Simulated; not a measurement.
# Li4Br4O8, PBE: a self-consistent calculation at fixed positions

Program: an electronic-structure code (development build), plane waves with its own PAW datasets. The cell is a known structure type with other elements put in, then strained and with its atoms displaced. It was generated, and needn't be a real material.

## Input

Lengths are in Å, energies in eV and positions fractional. Keys for the starting density, mixing and convergence are left out.

```yaml
crystal:
  lattice:
    - [5.010797, -0.006751, 0.001604]
    - [-0.006751, 4.940445, -0.007368]
    - [0.003498, -0.016067, 10.942787]
  atoms:
    - { symbol: Li, position: [0.260388, 0.758531, 0.246357] }
    - { symbol: Li, position: [0.753967, 0.253366, 0.746331] }
    - { symbol: Li, position: [0.735371, 0.266354, 0.246539] }
    - { symbol: Li, position: [0.26769, 0.785466, 0.754326] }
    - { symbol: Br, position: [0.731396, 0.734873, 0.064759] }
    - { symbol: Br, position: [0.774723, 0.74009, 0.565133] }
    - { symbol: Br, position: [0.268122, 0.256989, 0.426787] }
    - { symbol: Br, position: [0.201506, 0.261535, 0.924255] }
    - { symbol: O, position: [0.571858, 0.557209, 0.159275] }
    - { symbol: O, position: [0.930362, 0.55679, 0.653772] }
    - { symbol: O, position: [0.943204, 0.919233, 0.162022] }
    - { symbol: O, position: [0.561693, 0.948546, 0.656434] }
    - { symbol: O, position: [0.045738, 0.396821, 0.36203] }
    - { symbol: O, position: [0.474093, 0.433537, 0.839551] }
    - { symbol: O, position: [0.44546, 0.047889, 0.34363] }
    - { symbol: O, position: [0.068145, 0.072405, 0.849742] }
kpoints:
  mp_grid: { grid: [4, 4, 2], shift: [0.5, 0.5, 0.5] }
magnetization:
  spin_polarized: false
scf:
  occupations: { method: fermi_dirac }
  lower_state_search: "off"
hamiltonian:
  pseudopotentials: { kind: paw }
  xc: pbe
basis:
  ecutwfc: 420
```

## Result

- Free energy: -16475.9809 eV per cell, -1029.7488 eV per atom (its zero depends on the PAW datasets)
- Energy extrapolated to zero smearing: -16475.9805 eV per cell
- Valence electrons: 88
- k-points at the start of the run: 16
- Spin: not polarised

Electrons near each atom are the smooth valence density's integral over a sphere (radii in Å: Li 1.40, Br 1.40, O 0.95). The spheres may overlap, only waves up to 11 Å⁻¹ are summed, and the values aren't ionic charges.

| Atom | Electrons |
|---|---|
| Li 1 | 3.01 |
| Li 2 | 3.25 |
| Li 3 | 3.11 |
| Li 4 | 2.94 |
| Br 5 | 7.53 |
| Br 6 | 7.60 |
| Br 7 | 8.40 |
| Br 8 | 8.27 |
| O 9 | 5.89 |
| O 10 | 5.92 |
| O 11 | 5.67 |
| O 12 | 5.65 |
| O 13 | 6.00 |
| O 14 | 5.59 |
| O 15 | 5.81 |
| O 16 | 6.15 |

Long-wave Fourier components of the smooth valence density, as its integral over the cell times exp(-iG·r), in electrons:

| h k l | d, Å | Re | Im |
|---|---|---|---|
| 0 0 1 | 10.943 | -0.79 | 0.25 |
| 0 0 2 | 5.471 | -12.6 | 1.13 |
| 1 0 0 | 5.011 | 0.08 | 2.34 |
| 0 1 0 | 4.940 | -0.43 | -1.42 |
| 1 0 1 | 4.557 | -0.06 | 0.94 |
| 1 0 -1 | 4.555 | 0.27 | -0.63 |
| 0 1 -1 | 4.508 | -1.32 | 1.44 |
| 0 1 1 | 4.498 | 0.51 | 0.48 |
| 1 0 2 | 3.696 | 26.4 | -0.13 |
| 1 0 -2 | 3.694 | -21.0 | -1.31 |
| 0 1 -2 | 3.672 | -27.3 | -0.63 |
| 0 1 2 | 3.661 | 23.8 | 1.03 |
| 0 0 3 | 3.648 | -1.14 | -0.35 |
| 1 -1 0 | 3.523 | 10.5 | -1.91 |

This state isn't known to be the ground state.
